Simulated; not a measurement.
# VF4, PBEsol: a self-consistent calculation at fixed positions

Program: an electronic-structure code (development build), plane waves with its own PAW datasets. The cell is a known structure type with other elements put in, at an estimated volume. It was generated, and needn't be a real material.

## Input

Lengths are in Å, energies in eV and positions fractional. Keys for the starting density, mixing and convergence are left out.

```yaml
crystal:
  lattice:
    - [0.0, 3.789232, 0.0]
    - [3.789232, 0.0, 0.0]
    - [1.894616, 1.894616, -3.70970489]
  atoms:
    - { symbol: V, position: [0.0, 0.0, 0.0] }
    - { symbol: F, position: [0.237, 0.237, 0.526] }
    - { symbol: F, position: [0.763, 0.763, 0.474] }
    - { symbol: F, position: [0.5, 0.0, 0.0] }
    - { symbol: F, position: [0.0, 0.5, 0.0] }
kpoints:
  mp_grid: { grid: [5, 5, 5], shift: [0.0, 0.0, 0.5] }
magnetization:
  spin_polarized: false
scf:
  occupations: { method: fermi_dirac }
  lower_state_search: "off"
hamiltonian:
  pseudopotentials: { kind: paw }
  xc: pbesol
basis:
  ecutwfc: 420
```

## Result

- Free energy: -6089.5064 eV per cell, -1217.9013 eV per atom (its zero depends on the PAW datasets)
- Energy extrapolated to zero smearing: -6089.4509 eV per cell
- Valence electrons: 41
- k-points at the start of the run: 18
- Spin: not polarised

Electrons near each atom are the smooth valence density's integral over a sphere (radii in Å: V 1.40, F 0.96). The spheres may overlap, only waves up to 11 Å⁻¹ are summed, and the values aren't ionic charges.

| Atom | Electrons |
|---|---|
| V 1 | 13.94 |
| F 2 | 6.69 |
| F 3 | 6.69 |
| F 4 | 6.74 |
| F 5 | 6.74 |

Long-wave Fourier components of the smooth valence density, as its integral over the cell times exp(-iG·r), in electrons:

| h k l | d, Å | Re | Im |
|---|---|---|---|
| 0 0 1 | 3.710 | 9.28 | 0.00 |
| 0 1 0 | 3.375 | 9.65 | 0.00 |
| 0 1 1 | 3.375 | 9.65 | 0.00 |
| 1 0 0 | 3.375 | 9.65 | 0.00 |
| 1 0 1 | 3.375 | 9.65 | 0.00 |
| 1 1 1 | 2.679 | 7.46 | 0.00 |
| 1 -1 0 | 2.679 | 7.46 | 0.00 |
| 1 1 0 | 2.172 | -10.9 | 0.00 |
| 1 1 2 | 2.172 | -10.9 | 0.00 |
| 1 -1 1 | 2.172 | -10.9 | 0.00 |
| 1 -1 -1 | 2.172 | -10.9 | 0.00 |
| 0 1 2 | 2.071 | 3.81 | 0.00 |
| 0 1 -1 | 2.071 | 3.81 | 0.00 |
| 1 0 2 | 2.071 | 3.81 | 0.00 |

This state isn't known to be the ground state.
